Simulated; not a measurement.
# F6CdTi, r2SCAN +U: a self-consistent calculation at fixed positions

Program: an electronic-structure code (development build), plane waves with its own PAW datasets. The cell is a slab in vacuum. It was generated, and needn't be a real material.

## Input

Lengths are in Å, energies in eV and positions fractional. Keys for the starting density, mixing and convergence are left out.

```yaml
crystal:
  lattice:
    - [5.330998, 0.0, 0.0]
    - [2.693269, 5.016569, 0.0]
    - [0.0, 0.0, 20.86261604]
  atoms:
    - { symbol: F, position: [0.870027, 0.131725, 0.45373578] }
    - { symbol: F, position: [0.858349, 0.002411, 0.59257267] }
    - { symbol: F, position: [0.383986, 0.008587, 0.53252605] }
    - { symbol: F, position: [0.857042, 0.655538, 0.50530684] }
    - { symbol: F, position: [0.480005, 0.571158, 0.58192509] }
    - { symbol: F, position: [0.372636, 0.769328, 0.40742733] }
    - { symbol: Cd, position: [0.686424, 0.773966, 0.58572591] }
    - { symbol: Ti, position: [0.38482, 0.401764, 0.47970321], spin: 1.0 }
kpoints:
  mp_grid: { grid: [4, 4, 1], shift: [0.5, 0.5, 0.0] }
magnetization:
  spin_polarized: true
scf:
  occupations: { method: fermi_dirac }
hamiltonian:
  pseudopotentials: { kind: paw }
  xc: r2scan
  hubbard:
    projectors: all-electron-ortho-atomic
    sites: [{ species: Ti, l: d, u_eff: 4.67 }]
efield:
  axis: 3
  dipole_correction: true
  amplitude: 0.18
basis:
  ecutwfc: 500
```

## Result

- Free energy: -15623.2298 eV per cell, -1952.9037 eV per atom (its zero depends on the PAW datasets)
- Energy extrapolated to zero smearing: -15623.1639 eV per cell
- Valence electrons: 74
- k-points at the start of the run: 8
- Spin: collinear
- Total spin moment of the cell: about 0.0 μB

Electrons near each atom are the smooth valence density's integral over a sphere (radii in Å: F 0.96, Cd 1.40, Ti 1.40). The spheres may overlap, only waves up to 11 Å⁻¹ are summed, and the values aren't ionic charges. The spin moments are the program's own, from other spheres that don't overlap.

| Atom | Electrons | Spin moment, μB |
|---|---|---|
| F 1 | 6.55 | -0.27 |
| F 2 | 6.66 | -0.21 |
| F 3 | 6.73 | -0.13 |
| F 4 | 6.75 | -0.11 |
| F 5 | 6.72 | -0.09 |
| F 6 | 6.50 | -0.41 |
| Cd 7 | 19.56 | -0.15 |
| Ti 8 | 9.80 | 1.15 |

Eigenvalues of the Hubbard occupation matrices (spin up; spin down):

- Ti 8 3d: 0.04 0.04 0.06 0.44 0.98; 0.01 0.02 0.03 0.05 0.09

Long-wave Fourier components of the smooth valence density, as the integral over the cell of the density times exp(-iG·r), in electrons:

| h k l | d, Å | Re | Im |
|---|---|---|---|
| 0 0 1 | 20.863 | -66.9 | 11.6 |
| 0 0 2 | 10.431 | 47.8 | -19.3 |
| 0 0 3 | 6.954 | -23.2 | 20.5 |
| 0 0 4 | 5.216 | 0.32 | -15.2 |
| 0 1 0 | 5.017 | 3.96 | 20.8 |
| 0 1 1 | 4.878 | -11.2 | -14.8 |
| 0 1 -1 | 4.878 | 5.36 | -19.6 |
| 1 1 0 | 4.718 | -4.37 | -1.15 |
| 1 0 0 | 4.697 | -16.2 | 14.4 |
| 1 1 1 | 4.602 | 3.85 | -8.03 |
| 1 1 -1 | 4.602 | 5.08 | 8.66 |
| 1 0 1 | 4.582 | 3.12 | -15.2 |
| 1 0 -1 | 4.582 | 25.5 | -9.20 |
| 0 1 2 | 4.521 | 14.6 | 3.59 |

This state isn't known to be the ground state.
